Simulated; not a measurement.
# ScF2Ag, BLYP: a self-consistent calculation at fixed positions

Program: an electronic-structure code (development build), plane waves with its own PAW datasets. The cell is a known structure type with other elements put in, at an estimated volume. It was generated, and needn't be a real material.

## Input

Lengths are in Å, energies in eV and positions fractional. Keys for the starting density, mixing and convergence are left out.

```yaml
crystal:
  lattice:
    - [3.300443, 0.0, 0.0]
    - [-1.650221, 2.858272, 0.0]
    - [0.0, -1.905511, 6.82202]
  atoms:
    - { symbol: Sc, position: [0.5, 0.0, 0.5] }
    - { symbol: F, position: [0.1119, 0.2238, 0.3357] }
    - { symbol: F, position: [0.8881, 0.7762, 0.6643] }
    - { symbol: Ag, position: [0.0, 0.0, 0.0] }
kpoints:
  mp_grid: { grid: [6, 6, 3], shift: [0.0, 0.5, 0.0] }
magnetization:
  spin_polarized: false
scf:
  occupations: { method: gaussian, width: 0.0457 }
  lower_state_search: "off"
hamiltonian:
  pseudopotentials: { kind: paw }
  xc: blyp
basis:
  ecutwfc: 420
```

## Result

- Free energy: -11371.9699 eV per cell, -2842.9925 eV per atom (its zero depends on the PAW datasets)
- Energy extrapolated to zero smearing: -11371.9677 eV per cell
- Valence electrons: 44
- k-points at the start of the run: 33
- Spin: not polarised

Electrons near each atom are the smooth valence density's integral over a sphere (radii in Å: Sc 1.40, F 0.96, Ag 1.40). The spheres may overlap, only waves up to 11 Å⁻¹ are summed, and the values aren't ionic charges.

| Atom | Electrons |
|---|---|
| Sc 1 | 9.70 |
| F 2 | 6.74 |
| F 3 | 6.74 |
| Ag 4 | 17.94 |

Long-wave Fourier components of the smooth valence density, as its integral over the cell times exp(-iG·r), in electrons:

| h k l | d, Å | Re | Im |
|---|---|---|---|
| 0 0 1 | 6.822 | 1.15 | 0.00 |
| 0 0 2 | 3.411 | 15.4 | 0.00 |
| 0 1 -1 | 2.831 | 14.1 | 0.00 |
| 1 0 0 | 2.831 | 14.1 | 0.00 |
| 1 -1 0 | 2.831 | 14.1 | 0.00 |
| 0 1 0 | 2.753 | 19.4 | 0.00 |
| 1 0 -1 | 2.753 | 19.4 | 0.00 |
| 1 -1 1 | 2.753 | 19.4 | 0.00 |
| 0 1 -2 | 2.495 | 7.00 | 0.00 |
| 1 0 1 | 2.495 | 6.99 | 0.00 |
| 1 -1 -1 | 2.495 | 6.99 | 0.00 |
| 0 1 1 | 2.344 | -3.54 | 0.00 |
| 1 -1 2 | 2.344 | -3.54 | 0.00 |
| 1 0 -2 | 2.344 | -3.54 | 0.00 |

This state isn't known to be the ground state.
